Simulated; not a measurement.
# SrFeO2, HSE06: a self-consistent calculation at fixed positions

Program: an electronic-structure code (development build), plane waves with its own PAW datasets. The cell is strained, with displaced atoms. It was generated, and needn't be a real material.

## Input

Lengths are in Å, energies in eV and positions fractional. Keys for the starting density, mixing and convergence are left out.

```yaml
crystal:
  lattice:
    - [3.946246, 0.009574, 0.004911]
    - [0.009574, 3.949145, 0.010347]
    - [0.004276, 0.009008, 3.425656]
  atoms:
    - { symbol: Sr, position: [0.491366, 0.505505, 0.525151] }
    - { symbol: Fe, position: [0.024133, 0.997909, 0.970219], spin: 4.0 }
    - { symbol: O, position: [0.522243, 0.919313, 0.966956] }
    - { symbol: O, position: [0.966873, 0.465583, 0.068511] }
kpoints:
  mp_grid: { grid: [5, 5, 5], shift: [0, 0, 0] }
magnetization:
  spin_polarized: true
scf:
  occupations: { method: fermi_dirac, width: 0.0495 }
hamiltonian:
  pseudopotentials: { kind: paw }
  xc: hse06
basis:
  ecutwfc: 420
```

## Result

- Free energy: -9163.2875 eV per cell, -2290.8219 eV per atom (its zero depends on the PAW datasets)
- Energy extrapolated to zero smearing: -9163.2875 eV per cell
- Valence electrons: 38
- k-points at the start of the run: 63
- Spin: collinear
- Total spin moment of the cell: about 4.0 μB

Electrons near each atom are the smooth valence density's integral over a sphere (radii in Å: Sr 1.40, Fe 1.40, O 0.95). The spheres may overlap, only waves up to 11 Å⁻¹ are summed, and the values aren't ionic charges. The spin moments are the program's own, from other spheres that don't overlap.

| Atom | Electrons | Spin moment, μB |
|---|---|---|
| Sr 1 | 8.24 | 0.00 |
| Fe 2 | 15.75 | 3.33 |
| O 3 | 5.77 | 0.14 |
| O 4 | 5.75 | 0.16 |

Long-wave Fourier components of the smooth valence density, as its integral over the cell times exp(-iG·r), in electrons:

| h k l | d, Å | Re | Im |
|---|---|---|---|
| 0 1 0 | 3.949 | 6.08 | 1.77 |
| 1 0 0 | 3.946 | 6.42 | -0.46 |
| 0 0 1 | 3.426 | 15.8 | 2.03 |
| 1 1 0 | 2.798 | 7.03 | -4.82 |
| 1 -1 0 | 2.785 | 7.14 | 1.28 |
| 0 1 1 | 2.594 | 13.0 | 4.90 |
| 1 0 1 | 2.590 | 14.0 | -1.23 |
| 1 0 -1 | 2.584 | 12.9 | 1.22 |
| 0 1 -1 | 2.581 | 14.5 | -2.57 |
| 1 1 1 | 2.173 | 0.05 | -1.04 |
| 1 -1 -1 | 2.163 | 0.49 | -2.62 |
| 1 1 -1 | 2.161 | 0.25 | -6.48 |
| 1 -1 1 | 2.159 | 0.12 | 3.26 |
| 0 2 0 | 1.974 | 15.0 | 3.87 |

This state isn't known to be the ground state. A hybrid can settle in a wrong state on a partly filled d or f shell, so these values are doubtful.
